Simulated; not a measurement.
# VCo3N, PBEsol with spin-orbit coupling: a self-consistent calculation at fixed positions

Program: an electronic-structure code (development build), plane waves with its own PAW datasets. The cell is a known structure type with other elements put in, at an estimated volume. It was generated, and needn't be a real material.

## Input

Lengths are in Å, energies in eV and positions fractional. Keys for the starting density, mixing and convergence are left out.

```yaml
crystal:
  lattice:
    - [3.646285, 0.0, 0.0]
    - [0.0, 3.646285, 0.0]
    - [0.0, 0.0, 3.646285]
  atoms:
    - { symbol: V, position: [0.0, 0.0, 0.0], spin: 2, spin_axis: [-0.65999, -0.63384, -0.40332] }
    - { symbol: Co, position: [0.0, 0.5, 0.5], spin: 3, spin_axis: [-0.65999, -0.63384, -0.40332] }
    - { symbol: Co, position: [0.5, 0.0, 0.5], spin: 3, spin_axis: [-0.65999, -0.63384, -0.40332] }
    - { symbol: Co, position: [0.5, 0.5, 0.0], spin: 3, spin_axis: [-0.65999, -0.63384, -0.40332] }
    - { symbol: "N", position: [0.5, 0.5, 0.5] }
kpoints:
  mp_grid: { grid: [5, 5, 5], shift: [0.5, 0.5, 0.5] }
magnetization:
  noncollinear: true
  spin_orbit: true
scf:
  occupations: { method: methfessel_paxton, width: 0.0459 }
hamiltonian:
  pseudopotentials: { kind: paw_fr }
  xc: pbesol
basis:
  ecutwfc: 420
```

## Result

- Free energy: -18543.5539 eV per cell, -3708.7108 eV per atom (its zero depends on the PAW datasets)
- Energy extrapolated to zero smearing: -18543.5540 eV per cell
- Valence electrons: 69
- k-points at the start of the run: 63
- Spin: spinor wavefunctions
- Total spin moment of the cell: about (-2.8, -2.7, -1.7) μB

Electrons near each atom are the smooth valence density's integral over a sphere (radii in Å: V 1.40, Co 1.39, N 1.02). The spheres may overlap, only waves up to 11 Å⁻¹ are summed, and the values aren't ionic charges. The spin moments are the program's own, under a smooth weight round each atom that overlaps its neighbours', so an atom can show some of a neighbour's spin and they needn't add up to the total.

| Atom | Electrons | Spin moment (x, y, z), μB |
|---|---|---|
| V 1 | 12.51 | -0.71, -0.69, -0.44 |
| Co 2 | 17.87 | -0.63, -0.60, -0.38 |
| Co 3 | 17.87 | -0.63, -0.60, -0.38 |
| Co 4 | 17.87 | -0.63, -0.60, -0.38 |
| N 5 | 5.45 | -0.36, -0.35, -0.22 |

Long-wave Fourier components of the smooth valence density, as its integral over the cell times exp(-iG·r), in electrons:

| h k l | d, Å | Re | Im |
|---|---|---|---|
| 0 0 1 | 3.646 | -7.99 | 0.00 |
| 0 1 0 | 3.646 | -7.99 | 0.00 |
| 1 0 0 | 3.646 | -7.99 | 0.00 |
| 0 1 1 | 2.578 | -1.39 | 0.00 |
| 0 1 -1 | 2.578 | -1.39 | 0.00 |
| 1 0 1 | 2.578 | -1.39 | 0.00 |
| 1 0 -1 | 2.578 | -1.39 | 0.00 |
| 1 1 0 | 2.578 | -1.39 | 0.00 |
| 1 -1 0 | 2.578 | -1.39 | 0.00 |
| 1 1 1 | 2.105 | 33.6 | 0.00 |
| 1 1 -1 | 2.105 | 33.6 | 0.00 |
| 1 -1 1 | 2.105 | 33.6 | 0.00 |
| 1 -1 -1 | 2.105 | 33.6 | 0.00 |
| 0 0 2 | 1.823 | 33.1 | 0.00 |

This state isn't known to be the ground state.
